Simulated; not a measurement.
# Sb4As2S4, Hartree-Fock: a self-consistent calculation at fixed positions

Program: an electronic-structure code (development build), plane waves with its own PAW datasets. The cell matches entry 9001702 of the Crystallography Open Database, at 1.044 times its volume per atom.

## Input

Lengths are in Å, energies in eV and positions fractional. Keys for the starting density, mixing and convergence are left out.

```yaml
crystal:
  lattice:
    - [0.0, 4.016134, 0.0]
    - [5.452569, -2.008067, 0.0]
    - [-0.047841, 2.008067, -11.459666]
  atoms:
    - { symbol: Sb, position: [0.9548, 0.7341, 0.8245] }
    - { symbol: Sb, position: [0.0452, 0.2659, 0.1755] }
    - { symbol: Sb, position: [0.8119, 0.2259, 0.6021] }
    - { symbol: Sb, position: [0.1881, 0.7741, 0.3979] }
    - { symbol: As, position: [0.3942, 0.7728, 0.9844] }
    - { symbol: As, position: [0.6058, 0.2272, 0.0156] }
    - { symbol: S, position: [0.2114, 0.1852, 0.7624] }
    - { symbol: S, position: [0.7886, 0.8148, 0.2376] }
    - { symbol: S, position: [0.5937, 0.779, 0.5916] }
    - { symbol: S, position: [0.4063, 0.221, 0.4084] }
kpoints:
  mp_grid: { grid: [3, 2, 1], shift: [0, 0, 0] }
magnetization:
  spin_polarized: false
scf:
  occupations: { method: fermi_dirac, width: 0.0617 }
hamiltonian:
  pseudopotentials: { kind: paw }
  xc: hf
basis:
  ecutwfc: 420
```

## Result

The hybrid ran on the mesh above. Its free energy and density were then corrected to a 5×4×2 mesh, by adding the change that a PBE run showed between the two meshes.

- Free energy: -38879.8106 eV per cell, -3887.9811 eV per atom (its zero depends on the PAW datasets)
- Valence electrons: 114
- k-points at the start of the run: 4
- Spin: not polarised

Electrons near each atom are the smooth valence density's integral over a sphere (radii in Å: Sb 1.40, As 1.40, S 1.32). The spheres may overlap, only waves up to 11 Å⁻¹ are summed, and the values aren't ionic charges.

| Atom | Electrons |
|---|---|
| Sb 1 | 12.89 |
| Sb 2 | 12.89 |
| Sb 3 | 12.72 |
| Sb 4 | 12.72 |
| As 5 | 13.95 |
| As 6 | 13.95 |
| S 7 | 5.34 |
| S 8 | 5.34 |
| S 9 | 5.37 |
| S 10 | 5.37 |

Long-wave Fourier components of the smooth valence density, as its integral over the cell times exp(-iG·r), in electrons:

| h k l | d, Å | Re | Im |
|---|---|---|---|
| 0 0 1 | 11.460 | 10.3 | 0.00 |
| 0 0 2 | 5.730 | 12.5 | 0.00 |
| 0 1 0 | 5.452 | 10.2 | 0.00 |
| 0 1 -1 | 4.932 | 4.87 | 0.00 |
| 0 1 1 | 4.916 | -7.69 | 0.00 |
| 0 1 -2 | 3.958 | 36.5 | 0.00 |
| 0 1 2 | 3.942 | -30.2 | 0.00 |
| 0 0 3 | 3.820 | 8.00 | 0.00 |
| 1 0 0 | 3.720 | 5.46 | 0.00 |
| 1 -1 1 | 3.720 | 5.46 | 0.00 |
| 1 0 1 | 3.718 | -20.4 | 0.00 |
| 1 -1 0 | 3.718 | -20.4 | 0.00 |
| 1 0 -1 | 3.382 | -0.04 | 0.00 |
| 1 -1 2 | 3.382 | -0.04 | 0.00 |

This state isn't known to be the ground state.
